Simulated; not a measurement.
# Cu2Na2Te2, PBEsol: a self-consistent calculation at fixed positions

Program: an electronic-structure code (development build), plane waves with its own PAW datasets. The cell is a slab in vacuum. It was generated, and needn't be a real material.

## Input

Lengths are in Å, energies in eV and positions fractional. Keys for the starting density, mixing and convergence are left out.

```yaml
crystal:
  lattice:
    - [4.350418, 0.0, 0.0]
    - [-0.082337, -4.305004, 0.0]
    - [0.0, 0.0, 23.26564555]
  atoms:
    - { symbol: Cu, position: [0.238466, 0.726952, 0.56466403], spin: 1.0 }
    - { symbol: Cu, position: [0.785379, 0.278637, 0.56732944], spin: 1.0 }
    - { symbol: Na, position: [0.243674, 0.225834, 0.46328907] }
    - { symbol: Na, position: [0.745966, 0.762864, 0.36534555] }
    - { symbol: Te, position: [0.281763, 0.216335, 0.63465445] }
    - { symbol: Te, position: [0.761876, 0.732195, 0.48621802] }
kpoints:
  mp_grid: { grid: [4, 4, 1], shift: [0.0, 0.0, 0.0] }
magnetization:
  spin_polarized: true
scf:
  occupations: { method: fermi_dirac, width: 0.015 }
hamiltonian:
  pseudopotentials: { kind: paw }
  xc: pbesol
efield:
  axis: 3
  dipole_correction: true
basis:
  ecutwfc: 420
```

## Result

- Free energy: -29932.6763 eV per cell, -4988.7794 eV per atom (its zero depends on the PAW datasets)
- Energy extrapolated to zero smearing: -29932.6744 eV per cell
- Valence electrons: 88
- k-points at the start of the run: 10
- Spin: collinear
- Total spin moment of the cell: about 0.4 μB

Electrons near each atom are the smooth valence density's integral over a sphere (radii in Å: Cu 1.40, Na 1.40, Te 1.40). The spheres may overlap, only waves up to 11 Å⁻¹ are summed, and the values aren't ionic charges. The spin moments are the program's own, from other spheres that don't overlap.

| Atom | Electrons | Spin moment, μB |
|---|---|---|
| Cu 1 | 18.34 | 0.06 |
| Cu 2 | 18.35 | 0.06 |
| Na 3 | 8.31 | 0.00 |
| Na 4 | 8.22 | 0.00 |
| Te 5 | 14.06 | 0.11 |
| Te 6 | 14.17 | 0.02 |

Long-wave Fourier components of the smooth valence density, as its integral over the cell times exp(-iG·r), in electrons:

| h k l | d, Å | Re | Im |
|---|---|---|---|
| 0 0 1 | 23.266 | -75.5 | 17.0 |
| 0 0 2 | 11.633 | 45.2 | -27.6 |
| 0 0 3 | 7.755 | -13.4 | 28.7 |
| 0 0 4 | 5.816 | -6.30 | -22.4 |
| 0 0 5 | 4.653 | 11.1 | 12.7 |
| 1 0 0 | 4.350 | 3.50 | -0.11 |
| 0 1 0 | 4.305 | -2.45 | 0.39 |
| 1 0 1 | 4.276 | 9.64 | -1.24 |
| 1 0 -1 | 4.276 | -17.5 | -1.61 |
| 0 1 1 | 4.233 | 16.8 | -2.94 |
| 0 1 -1 | 4.233 | -10.7 | -1.22 |
| 1 0 2 | 4.074 | -12.7 | 3.66 |
| 1 0 -2 | 4.074 | 21.9 | 5.95 |
| 0 1 2 | 4.037 | -21.8 | 8.18 |

This state isn't known to be the ground state.
